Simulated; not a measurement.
# Os2Te4, HSE06: a self-consistent calculation at fixed positions

Program: an electronic-structure code (development build), plane waves with its own PAW datasets. The cell is a known structure type with other elements put in, at an estimated volume. It was generated, and needn't be a real material.

## Input

Lengths are in Å, energies in eV and positions fractional. Keys for the starting density, mixing and convergence are left out.

```yaml
crystal:
  lattice:
    - [6.183704, 0.0, 0.0]
    - [0.0, 7.073294, 0.0]
    - [0.0, 0.0, 3.442603]
  atoms:
    - { symbol: Os, position: [0.0, 0.0, 0.0], spin: 2.0 }
    - { symbol: Os, position: [0.5, 0.5, 0.5], spin: 2.0 }
    - { symbol: Te, position: [0.1701, 0.3671, 0.0], spin: 0.0 }
    - { symbol: Te, position: [0.8299, 0.6329, 0.0], spin: 0.0 }
    - { symbol: Te, position: [0.6701, 0.1329, 0.5], spin: 0.0 }
    - { symbol: Te, position: [0.3299, 0.8671, 0.5], spin: 0.0 }
kpoints:
  mp_grid: { grid: [2, 2, 3], shift: [0, 0, 0] }
magnetization:
  spin_polarized: true
scf:
  occupations: { method: fermi_dirac }
hamiltonian:
  pseudopotentials: { kind: paw }
  xc: hse06
basis:
  ecutwfc: 420
```

## Result

The hybrid ran on the mesh above. Its free energy and density were then corrected to a 3×3×5 mesh, by adding the change that a PBE run showed between the two meshes.

- Free energy: -50706.3500 eV per cell, -8451.0583 eV per atom (its zero depends on the PAW datasets)
- Valence electrons: 96
- k-points at the start of the run: 8
- Spin: collinear, with every site's spin moment under 0.01 μB

Electrons near each atom are the smooth valence density's integral over a sphere (radii in Å: Os 1.40, Te 1.40). The spheres may overlap, only waves up to 11 Å⁻¹ are summed, and the values aren't ionic charges.

| Atom | Electrons |
|---|---|
| Os 1 | 14.63 |
| Os 2 | 14.63 |
| Te 3 | 14.07 |
| Te 4 | 14.07 |
| Te 5 | 14.07 |
| Te 6 | 14.07 |

Long-wave Fourier components of the smooth valence density, as the integral over the cell of the density times exp(-iG·r), in electrons:

| h k l | d, Å | Re | Im |
|---|---|---|---|
| 1 1 0 | 4.655 | 9.06 | 0.00 |
| 1 -1 0 | 4.655 | 9.06 | 0.00 |
| 0 2 0 | 3.537 | 16.9 | 0.00 |
| 0 1 1 | 3.095 | -7.00 | 0.00 |
| 0 1 -1 | 3.095 | -7.00 | 0.00 |
| 2 0 0 | 3.092 | -1.81 | 0.00 |
| 1 2 0 | 3.070 | 33.2 | 0.00 |
| 1 -2 0 | 3.070 | -33.2 | 0.00 |
| 1 0 1 | 3.008 | 36.1 | 0.00 |
| 1 0 -1 | 3.008 | 36.1 | 0.00 |
| 2 1 0 | 2.833 | -22.3 | 0.00 |
| 2 -1 0 | 2.833 | 22.3 | 0.00 |
| 1 1 1 | 2.768 | -22.5 | 0.00 |
| 1 1 -1 | 2.768 | -22.5 | 0.00 |

This state isn't known to be the ground state.
